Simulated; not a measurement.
# Tm2Hg2, PBE: a self-consistent calculation at fixed positions

Program: an electronic-structure code (development build), plane waves with its own PAW datasets. The cell is a known structure type with other elements put in, at an estimated volume. It was generated, and needn't be a real material.

## Input

Lengths are in Å, energies in eV and positions fractional. Keys for the starting density, mixing and convergence are left out.

```yaml
crystal:
  lattice:
    - [3.616918, 0.0, 0.0]
    - [0.0, 7.233836, 0.0]
    - [0.0, 0.0, 3.616918]
  atoms:
    - { symbol: Tm, position: [0.5, 0.25, 0.5], spin: 1.28, spin_axis: [-0.39865, -0.90703, -0.13558] }
    - { symbol: Hg, position: [0.0, 0.0, 0.0] }
    - { symbol: Tm, position: [0.5, 0.75, 0.5], spin: 1.28, spin_axis: [-0.63399, 0.16573, 0.75538] }
    - { symbol: Hg, position: [0.0, 0.5, 0.0] }
kpoints:
  mp_grid: { grid: [5, 3, 5], shift: [0.5, 0.0, 0.5] }
magnetization:
  noncollinear: true
  spin_orbit: false
scf:
  occupations: { method: fermi_dirac }
hamiltonian:
  pseudopotentials: { kind: paw }
  xc: pbe
basis:
  ecutwfc: 420
```

## Result

The moments were held by a constraint that the input above leaves out: spin_locking {"lock_directions": true}.

- Free energy: -53452.3222 eV per cell, -13363.0805 eV per atom (its zero depends on the PAW datasets)
- Energy extrapolated to zero smearing: -53452.0999 eV per cell
- Valence electrons: 86
- k-points at the start of the run: 12
- Spin: spinor wavefunctions
- Total spin moment of the cell: about (-1.4, -1.0, 0.8) μB

Electrons near each atom are the smooth valence density's integral over a sphere (radii in Å: Tm 1.40, Hg 1.40). The spheres may overlap, only waves up to 11 Å⁻¹ are summed, and the values aren't ionic charges. The spin moments are the program's own, under a smooth weight round each atom that overlaps its neighbours', so an atom can show some of a neighbour's spin and they needn't add up to the total.

| Atom | Electrons | Spin moment (x, y, z), μB |
|---|---|---|
| Tm 1 | 20.85 | -0.51, -1.17, -0.17 |
| Hg 2 | 18.84 | 0.00, 0.00, 0.00 |
| Tm 3 | 20.85 | -0.82, 0.21, 0.97 |
| Hg 4 | 18.84 | 0.00, 0.00, 0.00 |

Long-wave Fourier components of the smooth valence density, as its integral over the cell times exp(-iG·r), in electrons:

| h k l | d, Å | Re | Im |
|---|---|---|---|
| 0 0 1 | 3.617 | -5.98 | 0.00 |
| 0 2 0 | 3.617 | -5.98 | 0.00 |
| 1 0 0 | 3.617 | -5.98 | 0.00 |
| 0 2 1 | 2.558 | 49.9 | 0.00 |
| 0 2 -1 | 2.558 | 49.9 | 0.00 |
| 1 0 1 | 2.558 | 49.9 | 0.00 |
| 1 0 -1 | 2.558 | 49.9 | 0.00 |
| 1 2 0 | 2.558 | 49.9 | 0.00 |
| 1 -2 0 | 2.558 | 49.9 | 0.00 |
| 1 2 1 | 2.088 | -7.99 | 0.00 |
| 1 2 -1 | 2.088 | -7.99 | 0.00 |
| 1 -2 1 | 2.088 | -7.99 | 0.00 |
| 1 -2 -1 | 2.088 | -7.99 | 0.00 |
| 0 0 2 | 1.808 | 33.9 | 0.00 |

An open f shell has many self-consistent states, and a run often ends in a higher one.
